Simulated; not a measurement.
# Ba2Nb6, LDA: a self-consistent calculation at fixed positions

Program: an electronic-structure code (development build), plane waves with its own PAW datasets. The cell is a known structure type with other elements put in, at an estimated volume. It was generated, and needn't be a real material.

## Input

Lengths are in Å, energies in eV and positions fractional. Keys for the starting density, mixing and convergence are left out.

```yaml
crystal:
  lattice:
    - [5.41930995, 0.0, 0.0]
    - [0.0, 5.41930995, 0.0]
    - [0.0, 0.0, 5.41930995]
  atoms:
    - { symbol: Ba, position: [0.0, 0.0, 0.0] }
    - { symbol: Ba, position: [0.5, 0.5, 0.5] }
    - { symbol: Nb, position: [0.25, 0.0, 0.5] }
    - { symbol: Nb, position: [0.5, 0.75, 0.0] }
    - { symbol: Nb, position: [0.75, 0.0, 0.5] }
    - { symbol: Nb, position: [0.5, 0.25, 0.0] }
    - { symbol: Nb, position: [0.0, 0.5, 0.75] }
    - { symbol: Nb, position: [0.0, 0.5, 0.25] }
kpoints:
  mp_grid: { grid: [4, 4, 4], shift: [0.0, 0.0, 0.0] }
magnetization:
  spin_polarized: false
scf:
  occupations: { method: fermi_dirac, width: 0.1144 }
  lower_state_search: "off"
hamiltonian:
  pseudopotentials: { kind: paw }
  xc: lda
basis:
  ecutwfc: 420
```

## Result

- Free energy: -38207.5528 eV per cell, -4775.9441 eV per atom (its zero depends on the PAW datasets)
- Energy extrapolated to zero smearing: -38207.4063 eV per cell
- Valence electrons: 98
- k-points at the start of the run: 10
- Spin: not polarised

Electrons near each atom are the smooth valence density's integral over a sphere (radii in Å: Ba 1.40, Nb 1.40). The spheres may overlap, only waves up to 11 Å⁻¹ are summed, and the values aren't ionic charges.

| Atom | Electrons |
|---|---|
| Ba 1 | 7.85 |
| Ba 2 | 7.85 |
| Nb 3 | 11.45 |
| Nb 4 | 11.45 |
| Nb 5 | 11.45 |
| Nb 6 | 11.45 |
| Nb 7 | 11.45 |
| Nb 8 | 11.45 |

Long-wave Fourier components of the smooth valence density, as its integral over the cell times exp(-iG·r), in electrons:

| h k l | d, Å | Re | Im |
|---|---|---|---|
| 0 1 1 | 3.832 | -7.10 | 0.00 |
| 0 1 -1 | 3.832 | -7.10 | 0.00 |
| 1 0 1 | 3.832 | -7.10 | 0.00 |
| 1 0 -1 | 3.832 | -7.10 | 0.00 |
| 1 1 0 | 3.832 | -7.10 | 0.00 |
| 1 -1 0 | 3.832 | -7.10 | 0.00 |
| 0 0 2 | 2.710 | 17.6 | 0.00 |
| 0 2 0 | 2.710 | 17.6 | 0.00 |
| 2 0 0 | 2.710 | 17.6 | 0.00 |
| 0 1 2 | 2.424 | 20.4 | 0.00 |
| 0 1 -2 | 2.424 | 20.4 | 0.00 |
| 0 2 1 | 2.424 | -20.4 | 0.00 |
| 0 2 -1 | 2.424 | -20.4 | 0.00 |
| 1 0 2 | 2.424 | -20.4 | 0.00 |

This state isn't known to be the ground state.
